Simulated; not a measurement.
# PdRb2Cl6Br, r2SCAN: a self-consistent calculation at fixed positions

Program: an electronic-structure code (development build), plane waves with its own PAW datasets. The cell is a crystal's, with a point defect. It was generated, and needn't be a real material.

## Input

Lengths are in Å, energies in eV and positions fractional. Keys for the starting density, mixing and convergence are left out.

```yaml
crystal:
  lattice:
    - [0.008457, 5.084752, 4.936731]
    - [4.990791, 0.057774, 4.887414]
    - [5.059507, 5.104151, -0.010943]
  atoms:
    - { symbol: Pd, position: [0.934319, 0.033503, 0.037569] }
    - { symbol: Rb, position: [0.275643, 0.194344, 0.257412] }
    - { symbol: Rb, position: [0.711132, 0.75628, 0.792723] }
    - { symbol: Cl, position: [0.719181, 0.221534, 0.273621] }
    - { symbol: Cl, position: [0.309396, 0.726326, 0.202261] }
    - { symbol: Cl, position: [0.221393, 0.790996, 0.764235] }
    - { symbol: Cl, position: [0.737499, 0.205757, 0.78941] }
    - { symbol: Cl, position: [0.285355, 0.287216, 0.685821] }
    - { symbol: Cl, position: [0.741465, 0.752378, 0.237863] }
    - { symbol: Br, position: [0.53325, 0.521023, 0.521335] }
kpoints:
  mp_grid: { grid: [3, 3, 3], shift: [0.5, 0.0, 0.5] }
magnetization:
  spin_polarized: false
scf:
  occupations: { method: fermi_dirac }
  lower_state_search: "off"
hamiltonian:
  pseudopotentials: { kind: paw }
  xc: r2scan
basis:
  ecutwfc: 500
```

## Result

- Free energy: -22843.9238 eV per cell, -2284.3924 eV per atom (its zero depends on the PAW datasets)
- Energy extrapolated to zero smearing: -22843.8765 eV per cell
- Valence electrons: 85
- k-points at the start of the run: 14
- Spin: not polarised

Electrons near each atom are the smooth valence density's integral over a sphere (radii in Å: Pd 1.40, Rb 1.40, Cl 1.28, Br 1.40). The spheres may overlap, only waves up to 11 Å⁻¹ are summed, and the values aren't ionic charges.

| Atom | Electrons |
|---|---|
| Pd 1 | 17.39 |
| Rb 2 | 7.45 |
| Rb 3 | 7.47 |
| Cl 4 | 6.39 |
| Cl 5 | 6.20 |
| Cl 6 | 6.20 |
| Cl 7 | 6.29 |
| Cl 8 | 6.18 |
| Cl 9 | 6.35 |
| Br 10 | 6.18 |

Long-wave Fourier components of the smooth valence density, as its integral over the cell times exp(-iG·r), in electrons:

| h k l | d, Å | Re | Im |
|---|---|---|---|
| 0 0 1 | 5.811 | 12.5 | -3.53 |
| 1 1 1 | 5.794 | 10.7 | 1.65 |
| 1 0 0 | 5.783 | 2.06 | 7.56 |
| 0 1 0 | 5.706 | 14.7 | -1.87 |
| 1 0 1 | 5.065 | 17.5 | 6.35 |
| 0 1 1 | 5.020 | 16.6 | -2.20 |
| 1 1 0 | 4.917 | 17.4 | 3.32 |
| 1 1 2 | 3.593 | 16.7 | -4.65 |
| 2 1 1 | 3.542 | 16.2 | 6.10 |
| 1 -1 0 | 3.538 | 15.4 | 7.71 |
| 1 0 -1 | 3.534 | 14.5 | 8.11 |
| 0 1 -1 | 3.514 | 18.4 | 5.45 |
| 1 2 1 | 3.492 | 16.6 | 0.09 |
| 2 1 2 | 3.059 | 10.4 | 3.83 |

This state isn't known to be the ground state.
